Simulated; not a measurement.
# In12Co4, PBE: a self-consistent calculation at fixed positions

Program: an electronic-structure code (development build), plane waves with its own PAW datasets. The cell is a crystal's, with a point defect. It was generated, and needn't be a real material.

## Input

Lengths are in Å, energies in eV and positions fractional. Keys for the starting density, mixing and convergence are left out.

```yaml
crystal:
  lattice:
    - [6.764632, 0.035327, 0.023975]
    - [0.035327, 6.756226, 0.09643]
    - [0.024906, 0.100172, 7.075678]
  atoms:
    - { symbol: In, position: [0.139229, 0.348946, 0.975453] }
    - { symbol: Co, position: [0.378741, 0.849521, 0.011921] }
    - { symbol: In, position: [0.831688, 0.643985, 0.991193] }
    - { symbol: In, position: [0.684202, 0.147838, 0.027783] }
    - { symbol: In, position: [0.336955, 0.858185, 0.517446] }
    - { symbol: In, position: [0.148521, 0.370555, 0.508716] }
    - { symbol: In, position: [0.66041, 0.167899, 0.509959] }
    - { symbol: In, position: [0.831515, 0.682194, 0.511277] }
    - { symbol: In, position: [0.991148, 0.003771, 0.257783] }
    - { symbol: In, position: [0.043286, 0.001302, 0.774124] }
    - { symbol: In, position: [0.519291, 0.504501, 0.764258] }
    - { symbol: In, position: [0.479539, 0.513314, 0.243571] }
    - { symbol: Co, position: [0.34646, 0.180581, 0.239491] }
    - { symbol: In, position: [0.158033, 0.671489, 0.740516] }
    - { symbol: Co, position: [0.636501, 0.852809, 0.273717] }
    - { symbol: Co, position: [0.856271, 0.355313, 0.744835] }
kpoints:
  mp_grid: { grid: [3, 3, 3], shift: [0.5, 0.0, 0.0] }
magnetization:
  spin_polarized: false
scf:
  occupations: { method: fermi_dirac }
  lower_state_search: "off"
hamiltonian:
  pseudopotentials: { kind: paw }
  xc: pbe
basis:
  ecutwfc: 420
```

## Result

- Free energy: -87671.5188 eV per cell, -5479.4699 eV per atom (its zero depends on the PAW datasets)
- Energy extrapolated to zero smearing: -87671.3543 eV per cell
- Valence electrons: 224
- k-points at the start of the run: 14
- Spin: not polarised

Electrons near each atom are the smooth valence density's integral over a sphere (radii in Å: In 1.40, Co 1.39). The spheres may overlap, only waves up to 11 Å⁻¹ are summed, and the values aren't ionic charges.

| Atom | Electrons |
|---|---|
| In 1 | 11.68 |
| Co 2 | 16.26 |
| In 3 | 11.55 |
| In 4 | 11.54 |
| In 5 | 11.72 |
| In 6 | 11.62 |
| In 7 | 11.50 |
| In 8 | 11.65 |
| In 9 | 11.57 |
| In 10 | 11.73 |
| In 11 | 11.64 |
| In 12 | 11.61 |
| Co 13 | 16.66 |
| In 14 | 12.20 |
| Co 15 | 16.86 |
| Co 16 | 16.97 |

Long-wave Fourier components of the smooth valence density, as its integral over the cell times exp(-iG·r), in electrons:

| h k l | d, Å | Re | Im |
|---|---|---|---|
| 0 0 1 | 7.073 | 4.42 | -1.83 |
| 1 0 0 | 6.764 | -6.53 | 0.71 |
| 0 1 0 | 6.754 | 3.89 | 1.16 |
| 0 1 1 | 4.955 | 3.08 | -32.2 |
| 1 0 1 | 4.905 | -5.65 | 32.1 |
| 1 0 -1 | 4.872 | -1.98 | -38.8 |
| 0 1 -1 | 4.817 | 0.47 | 32.3 |
| 1 1 0 | 4.804 | -6.28 | -14.5 |
| 1 -1 0 | 4.755 | -5.00 | 5.78 |
| 1 1 1 | 4.021 | 14.7 | 22.3 |
| 1 -1 -1 | 3.974 | -10.6 | 33.6 |
| 1 1 -1 | 3.929 | -10.7 | -41.6 |
| 1 -1 1 | 3.919 | 5.31 | -30.0 |
| 0 0 2 | 3.537 | -10.3 | -1.95 |

This state isn't known to be the ground state.
